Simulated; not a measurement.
# Cu, PBE: a self-consistent calculation at fixed positions

Program: an electronic-structure code (development build), plane waves with its own PAW datasets. The system is an isolated atom, molecule or cluster in a periodic box.

## Input

Lengths are in Å, energies in eV and positions fractional. Keys for the starting density, mixing and convergence are left out.

```yaml
crystal:
  lattice:
    - [8.947658, 0.0, 0.0]
    - [0.0, 5.330572, 0.0]
    - [0.0, 0.0, 9.679206]
  atoms:
    - { symbol: Cu, position: [0.341116, 0.539973, 0.571551] }
kpoints:
  mp_grid: { grid: [1, 1, 1], shift: [0.0, 0.0, 0.0] }
magnetization:
  spin_polarized: false
scf:
  occupations: { method: fermi_dirac }
  lower_state_search: "off"
hamiltonian:
  pseudopotentials: { kind: paw }
  xc: pbe
basis:
  ecutwfc: 420
```

## Result

- Free energy: -6621.7549 eV per cell, -6621.7549 eV per atom (its zero depends on the PAW datasets)
- Energy extrapolated to zero smearing: -6621.6673 eV per cell
- Valence electrons: 19
- k-points at the start of the run: 1
- Spin: not polarised

Electrons near each atom are the smooth valence density's integral over a sphere (radii in Å: Cu 1.40). The spheres may overlap, only waves up to 11 Å⁻¹ are summed, and the values aren't ionic charges.

| Atom | Electrons |
|---|---|
| Cu 1 | 17.87 |

Long-wave Fourier components of the smooth valence density, as its integral over the cell times exp(-iG·r), in electrons:

| h k l | d, Å | Re | Im |
|---|---|---|---|
| 0 0 1 | 9.679 | -16.6 | 8.00 |
| 1 0 0 | 8.948 | -9.92 | -15.4 |
| 1 0 1 | 6.570 | 15.2 | 9.27 |
| 1 0 -1 | 6.570 | 2.18 | 17.6 |
| 0 1 0 | 5.331 | -16.6 | 4.26 |
| 0 0 2 | 4.840 | 10.5 | -13.2 |
| 0 1 1 | 4.669 | 12.8 | -10.8 |
| 0 1 -1 | 4.669 | 16.4 | 3.30 |
| 1 1 0 | 4.580 | 12.2 | 11.3 |
| 1 -1 0 | 4.580 | 5.26 | 15.8 |
| 2 0 0 | 4.474 | -6.87 | 15.1 |
| 1 0 2 | 4.257 | -16.4 | -1.63 |
| 1 0 -2 | 4.257 | 5.27 | -15.6 |
| 1 1 1 | 4.140 | -15.6 | -4.77 |

This state isn't known to be the ground state.
